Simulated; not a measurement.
# Y4S4, BLYP: a self-consistent calculation at fixed positions

Program: an electronic-structure code (development build), plane waves with its own PAW datasets. The cell is strained, with displaced atoms. It was generated, and needn't be a real material.

## Input

Lengths are in Å, energies in eV and positions fractional. Keys for the starting density, mixing and convergence are left out.

```yaml
crystal:
  lattice:
    - [-2.699306, 5.341566, 2.833145]
    - [2.872926, -2.362567, 5.223479]
    - [2.857463, 2.66931, 0.161103]
  atoms:
    - { symbol: "Y", position: [0.2544, 0.373881, 0.863069] }
    - { symbol: "Y", position: [0.254469, 0.879446, 0.362131] }
    - { symbol: "Y", position: [0.754092, 0.123549, 0.615535] }
    - { symbol: "Y", position: [0.769452, 0.617093, 0.107202] }
    - { symbol: S, position: [0.01262, 0.003028, 0.999247] }
    - { symbol: S, position: [0.996075, 0.501241, 0.51862] }
    - { symbol: S, position: [0.490636, 0.743662, 0.765728] }
    - { symbol: S, position: [0.508104, 0.251154, 0.240095] }
kpoints:
  mp_grid: { grid: [3, 3, 5], shift: [0.0, 0.5, 0.5] }
magnetization:
  spin_polarized: false
scf:
  occupations: { method: fermi_dirac, width: 0.0492 }
  lower_state_search: "off"
hamiltonian:
  pseudopotentials: { kind: paw }
  xc: blyp
basis:
  ecutwfc: 420
```

## Result

- Free energy: -19085.9148 eV per cell, -2385.7393 eV per atom (its zero depends on the PAW datasets)
- Energy extrapolated to zero smearing: -19085.8988 eV per cell
- Valence electrons: 68
- k-points at the start of the run: 23
- Spin: not polarised

Electrons near each atom are the smooth valence density's integral over a sphere (radii in Å: Y 1.40, S 1.32). The spheres may overlap, only waves up to 11 Å⁻¹ are summed, and the values aren't ionic charges.

| Atom | Electrons |
|---|---|
| Y 1 | 9.12 |
| Y 2 | 9.12 |
| Y 3 | 9.08 |
| Y 4 | 9.11 |
| S 5 | 5.66 |
| S 6 | 5.68 |
| S 7 | 5.62 |
| S 8 | 5.65 |

Long-wave Fourier components of the smooth valence density, as its integral over the cell times exp(-iG·r), in electrons:

| h k l | d, Å | Re | Im |
|---|---|---|---|
| 1 0 0 | 6.285 | 0.84 | -0.38 |
| 0 1 0 | 6.283 | -0.27 | -0.55 |
| 1 -1 0 | 4.872 | -0.95 | -1.31 |
| 1 1 0 | 4.111 | 0.15 | -0.33 |
| 0 0 1 | 3.724 | 0.88 | 0.68 |
| 1 0 1 | 3.708 | 0.01 | -0.17 |
| 0 1 1 | 3.441 | -0.62 | -0.53 |
| 1 1 1 | 3.268 | -10.9 | -1.56 |
| 2 0 0 | 3.142 | -10.5 | 2.01 |
| 0 2 0 | 3.142 | 0.90 | -0.32 |
| 1 -1 1 | 3.123 | -0.90 | -0.23 |
| 2 -1 0 | 3.021 | 1.05 | -1.72 |
| 1 -2 0 | 3.021 | -10.2 | 1.34 |
| 0 1 -1 | 3.010 | -10.4 | 1.99 |

This state isn't known to be the ground state.
